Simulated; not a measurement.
# Tm2Te4Os2, PBE: a self-consistent calculation at fixed positions

Program: an electronic-structure code (development build), plane waves with its own PAW datasets. The cell is a known structure type with other elements put in, then strained and with its atoms displaced. It was generated, and needn't be a real material.

## Input

Lengths are in Å, energies in eV and positions fractional. Keys for the starting density, mixing and convergence are left out.

```yaml
crystal:
  lattice:
    - [4.277215, -0.101088, -0.032485]
    - [-0.101088, 4.194552, 0.116767]
    - [-0.082418, 0.296251, 10.762366]
  atoms:
    - { symbol: Tm, position: [0.237238, 0.246043, 0.242074] }
    - { symbol: Tm, position: [0.737451, 0.757118, 0.775407] }
    - { symbol: Te, position: [0.744204, 0.254426, 0.014347] }
    - { symbol: Te, position: [0.293801, 0.768506, 0.999073] }
    - { symbol: Te, position: [0.740494, 0.734075, 0.33631] }
    - { symbol: Te, position: [0.25984, 0.229407, 0.659772] }
    - { symbol: Os, position: [0.745114, 0.246865, 0.498501] }
    - { symbol: Os, position: [0.254021, 0.769195, 0.503003] }
kpoints:
  mp_grid: { grid: [4, 4, 2], shift: [0.5, 0.5, 0.5] }
magnetization:
  spin_polarized: false
scf:
  occupations: { method: fermi_dirac }
  lower_state_search: "off"
hamiltonian:
  pseudopotentials: { kind: paw }
  xc: pbe
basis:
  ecutwfc: 420
```

## Result

- Free energy: -76513.2609 eV per cell, -9564.1576 eV per atom (its zero depends on the PAW datasets)
- Energy extrapolated to zero smearing: -76512.8782 eV per cell
- Valence electrons: 142
- k-points at the start of the run: 16
- Spin: not polarised

Electrons near each atom are the smooth valence density's integral over a sphere (radii in Å: Tm 1.40, Te 1.40, Os 1.40). The spheres may overlap, only waves up to 11 Å⁻¹ are summed, and the values aren't ionic charges.

| Atom | Electrons |
|---|---|
| Tm 1 | 20.90 |
| Tm 2 | 20.88 |
| Te 3 | 14.22 |
| Te 4 | 14.20 |
| Te 5 | 14.28 |
| Te 6 | 14.29 |
| Os 7 | 14.74 |
| Os 8 | 14.75 |

Long-wave Fourier components of the smooth valence density, as its integral over the cell times exp(-iG·r), in electrons:

| h k l | d, Å | Re | Im |
|---|---|---|---|
| 0 0 1 | 10.749 | -11.6 | -1.59 |
| 0 0 2 | 5.375 | 2.34 | 1.52 |
| 1 0 0 | 4.273 | -5.79 | 0.44 |
| 0 1 0 | 4.186 | 4.36 | -0.14 |
| 1 0 -1 | 3.989 | 12.6 | 5.46 |
| 0 1 1 | 3.975 | -18.6 | 4.90 |
| 1 0 1 | 3.953 | -17.2 | -0.29 |
| 0 1 -1 | 3.831 | 17.2 | -0.38 |
| 0 0 3 | 3.583 | 10.7 | 0.18 |
| 0 1 2 | 3.394 | -25.5 | -1.54 |
| 1 0 -2 | 3.367 | 20.6 | 1.02 |
| 1 0 2 | 3.323 | -26.8 | 0.04 |
| 0 1 -2 | 3.218 | 26.7 | 2.14 |
| 1 -1 0 | 3.063 | 13.2 | 0.56 |

This state isn't known to be the ground state.
